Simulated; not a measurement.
# As5Zr, r2SCAN0: a self-consistent calculation at fixed positions

Program: an electronic-structure code (development build), plane waves with its own PAW datasets. The system is an isolated atom, molecule or cluster in a periodic box.

## Input

Lengths are in Å, energies in eV and positions fractional. Keys for the starting density, mixing and convergence are left out.

```yaml
crystal:
  lattice:
    - [12.224692, 0.0, 0.0]
    - [0.0, 11.226308, 0.0]
    - [0.0, 0.0, 12.102297]
  atoms:
    - { symbol: As, position: [0.493317177, 0.405545408, 0.321826128] }
    - { symbol: As, position: [0.318603971, 0.346938237, 0.550061659] }
    - { symbol: Zr, position: [0.515265384, 0.44746021, 0.534779636] }
    - { symbol: As, position: [0.681396029, 0.485084954, 0.6713902] }
    - { symbol: As, position: [0.585703422, 0.653061763, 0.45530116] }
    - { symbol: As, position: [0.41836353, 0.593878868, 0.678173872] }
kpoints:
  mp_grid: { grid: [1, 1, 1], shift: [0, 0, 0] }
magnetization:
  spin_polarized: false
scf:
  occupations: { method: gaussian, width: 0.0235 }
hamiltonian:
  pseudopotentials: { kind: paw }
  xc: r2scan0
total_charge: 1
basis:
  ecutwfc: 500
```

## Result

- Free energy: -28499.1126 eV per cell, -4749.8521 eV per atom (its zero depends on the PAW datasets)
- Valence electrons: 86
- k-points at the start of the run: 1
- Spin: not polarised

Electrons near each atom are the smooth valence density's integral over a sphere (radii in Å: As 1.40, Zr 1.40). The spheres may overlap, only waves up to 11 Å⁻¹ are summed, and the values aren't ionic charges.

| Atom | Electrons |
|---|---|
| As 1 | 13.56 |
| As 2 | 13.54 |
| Zr 3 | 10.02 |
| As 4 | 13.57 |
| As 5 | 13.52 |
| As 6 | 13.51 |

Long-wave Fourier components of the smooth valence density, as its integral over the cell times exp(-iG·r), in electrons:

| h k l | d, Å | Re | Im |
|---|---|---|---|
| 1 0 0 | 12.225 | -62.6 | 0.79 |
| 0 0 1 | 12.102 | -58.0 | 15.6 |
| 0 1 0 | 11.226 | -65.1 | -4.93 |
| 1 0 1 | 8.601 | 41.8 | -2.91 |
| 1 0 -1 | 8.601 | 41.7 | 5.82 |
| 1 1 0 | 8.269 | 36.5 | -4.23 |
| 1 -1 0 | 8.269 | 59.0 | -4.20 |
| 0 1 1 | 8.230 | 36.4 | -10.8 |
| 0 1 -1 | 8.230 | 47.3 | 18.5 |
| 1 1 1 | 6.827 | -7.32 | 10.0 |
| 1 1 -1 | 6.827 | -28.8 | -5.95 |
| 1 -1 1 | 6.827 | -47.7 | 2.20 |
| 1 -1 -1 | 6.827 | -39.3 | -1.62 |
| 2 0 0 | 6.112 | 18.8 | -1.03 |

This state isn't known to be the ground state.
